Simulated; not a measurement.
# BaNiBe2O5, PBE: a self-consistent calculation at fixed positions

Program: an electronic-structure code (development build), plane waves with its own PAW datasets. The cell is a slab in vacuum. It was generated, and needn't be a real material.

## Input

Lengths are in Å, energies in eV and positions fractional. Keys for the starting density, mixing and convergence are left out.

```yaml
crystal:
  lattice:
    - [5.132727, 0.0, 0.0]
    - [0.025725, 3.332997, 0.0]
    - [0.0, 0.0, 15.985587]
  atoms:
    - { symbol: Ba, position: [0.103837, 0.050804, 0.040457] }
    - { symbol: Ni, position: [0.572039, 0.590924, 0.046097] }
    - { symbol: Be, position: [0.068947, 0.593078, 0.229515] }
    - { symbol: Be, position: [0.558489, 0.109723, 0.171168] }
    - { symbol: O, position: [0.339616, 0.602258, 0.136741] }
    - { symbol: O, position: [0.83648, 0.596075, 0.148673] }
    - { symbol: O, position: [0.35119, 0.061459, 0.280473] }
    - { symbol: O, position: [0.864873, 0.035007, 0.276182] }
    - { symbol: O, position: [0.562675, 0.076429, 0.045487] }
kpoints:
  mp_grid: { grid: [4, 5, 1], shift: [0.5, 0.5, 0.0] }
magnetization:
  spin_polarized: false
scf:
  occupations: { method: fermi_dirac }
  lower_state_search: "off"
hamiltonian:
  pseudopotentials: { kind: paw }
  xc: pbe
basis:
  ecutwfc: 420
```

## Result

- Free energy: -14804.9622 eV per cell, -1644.9958 eV per atom (its zero depends on the PAW datasets)
- Energy extrapolated to zero smearing: -14804.8036 eV per cell
- Valence electrons: 62
- k-points at the start of the run: 10
- Spin: not polarised

Electrons near each atom are the smooth valence density's integral over a sphere (radii in Å: Ba 1.40, Ni 1.38, Be 1.31, O 0.95). The spheres may overlap, only waves up to 11 Å⁻¹ are summed, and the values aren't ionic charges.

| Atom | Electrons |
|---|---|
| Ba 1 | 7.58 |
| Ni 2 | 19.50 |
| Be 3 | 1.84 |
| Be 4 | 1.64 |
| O 5 | 5.67 |
| O 6 | 5.61 |
| O 7 | 5.27 |
| O 8 | 5.30 |
| O 9 | 5.98 |

Long-wave Fourier components of the smooth valence density, as its integral over the cell times exp(-iG·r), in electrons:

| h k l | d, Å | Re | Im |
|---|---|---|---|
| 0 0 1 | 15.986 | 38.2 | -33.8 |
| 0 0 2 | 7.993 | 10.7 | -25.6 |
| 0 0 3 | 5.329 | 13.2 | -15.6 |
| 1 0 0 | 5.133 | -14.1 | 4.89 |
| 1 0 1 | 4.887 | -12.7 | 8.66 |
| 1 0 -1 | 4.887 | -15.7 | 1.32 |
| 1 0 2 | 4.319 | -9.43 | 12.4 |
| 1 0 -2 | 4.319 | -16.3 | -4.48 |
| 0 0 4 | 3.996 | 9.81 | -24.1 |
| 1 0 3 | 3.697 | -5.00 | 14.6 |
| 1 0 -3 | 3.697 | -12.5 | -10.0 |
| 0 1 0 | 3.333 | -2.73 | 6.95 |
| 0 1 1 | 3.263 | -6.99 | 6.51 |
| 0 1 -1 | 3.263 | -12.7 | 9.09 |

This state isn't known to be the ground state.
